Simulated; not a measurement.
# K4Cu4O4, r2SCAN: a self-consistent calculation at fixed positions

Program: an electronic-structure code (development build), plane waves with its own PAW datasets. The cell is a slab in vacuum. It was generated, and needn't be a real material.

## Input

Lengths are in Å, energies in eV and positions fractional. Keys for the starting density, mixing and convergence are left out.

```yaml
crystal:
  lattice:
    - [7.148013, 0.0, 0.0]
    - [2.020735, 5.026704, 0.0]
    - [0.0, 0.0, 17.950206]
  atoms:
    - { symbol: K, position: [0.241998, 0.902299, 0.310333] }
    - { symbol: K, position: [0.870588, 0.572662, 0.312424] }
    - { symbol: K, position: [0.845469, 0.113873, 0.17104] }
    - { symbol: K, position: [0.208304, 0.438369, 0.170728] }
    - { symbol: Cu, position: [0.227126, 0.944893, 0.051414] }
    - { symbol: Cu, position: [0.566379, 0.219717, 0.325139] }
    - { symbol: Cu, position: [0.793544, 0.667555, 0.050103] }
    - { symbol: Cu, position: [0.526158, 0.765201, 0.155516] }
    - { symbol: O, position: [0.81323, 0.606571, 0.160226] }
    - { symbol: O, position: [0.247584, 0.92956, 0.157094] }
    - { symbol: O, position: [0.284, 0.347712, 0.327633] }
    - { symbol: O, position: [0.834938, 0.114519, 0.32339] }
kpoints:
  mp_grid: { grid: [3, 4, 1], shift: [0.0, 0.0, 0.0] }
magnetization:
  spin_polarized: false
scf:
  occupations: { method: fermi_dirac }
  lower_state_search: "off"
hamiltonian:
  pseudopotentials: { kind: paw }
  xc: r2scan
basis:
  ecutwfc: 500
```

## Result

- Free energy: -34965.3425 eV per cell, -2913.7785 eV per atom (its zero depends on the PAW datasets)
- Energy extrapolated to zero smearing: -34965.2059 eV per cell
- Valence electrons: 136
- k-points at the start of the run: 7
- Spin: not polarised

Electrons near each atom are the smooth valence density's integral over a sphere (radii in Å: K 1.40, Cu 1.40, O 0.95). The spheres may overlap, only waves up to 11 Å⁻¹ are summed, and the values aren't ionic charges.

| Atom | Electrons |
|---|---|
| K 1 | 7.85 |
| K 2 | 7.85 |
| K 3 | 7.87 |
| K 4 | 7.85 |
| Cu 5 | 18.30 |
| Cu 6 | 19.00 |
| Cu 7 | 18.19 |
| Cu 8 | 18.88 |
| O 9 | 5.60 |
| O 10 | 5.64 |
| O 11 | 5.54 |
| O 12 | 5.59 |

Long-wave Fourier components of the smooth valence density, as its integral over the cell times exp(-iG·r), in electrons:

| h k l | d, Å | Re | Im |
|---|---|---|---|
| 0 0 1 | 17.950 | 40.4 | -96.6 |
| 0 0 2 | 8.975 | -20.7 | -27.4 |
| 1 0 0 | 6.632 | -10.3 | 5.32 |
| 1 0 1 | 6.221 | 10.6 | 10.6 |
| 1 0 -1 | 6.221 | 1.13 | -14.0 |
| 0 0 3 | 5.983 | 19.3 | -22.5 |
| 1 0 2 | 5.334 | 9.43 | -6.35 |
| 1 0 -2 | 5.334 | 15.2 | 0.00 |
| 0 1 0 | 5.027 | 12.3 | 18.1 |
| 1 1 0 | 5.004 | -9.61 | -21.3 |
| 0 1 1 | 4.840 | 9.60 | 30.8 |
| 0 1 -1 | 4.840 | 3.05 | 44.0 |
| 1 1 1 | 4.820 | -18.9 | -32.0 |
| 1 1 -1 | 4.820 | -5.02 | -38.4 |

This state isn't known to be the ground state.
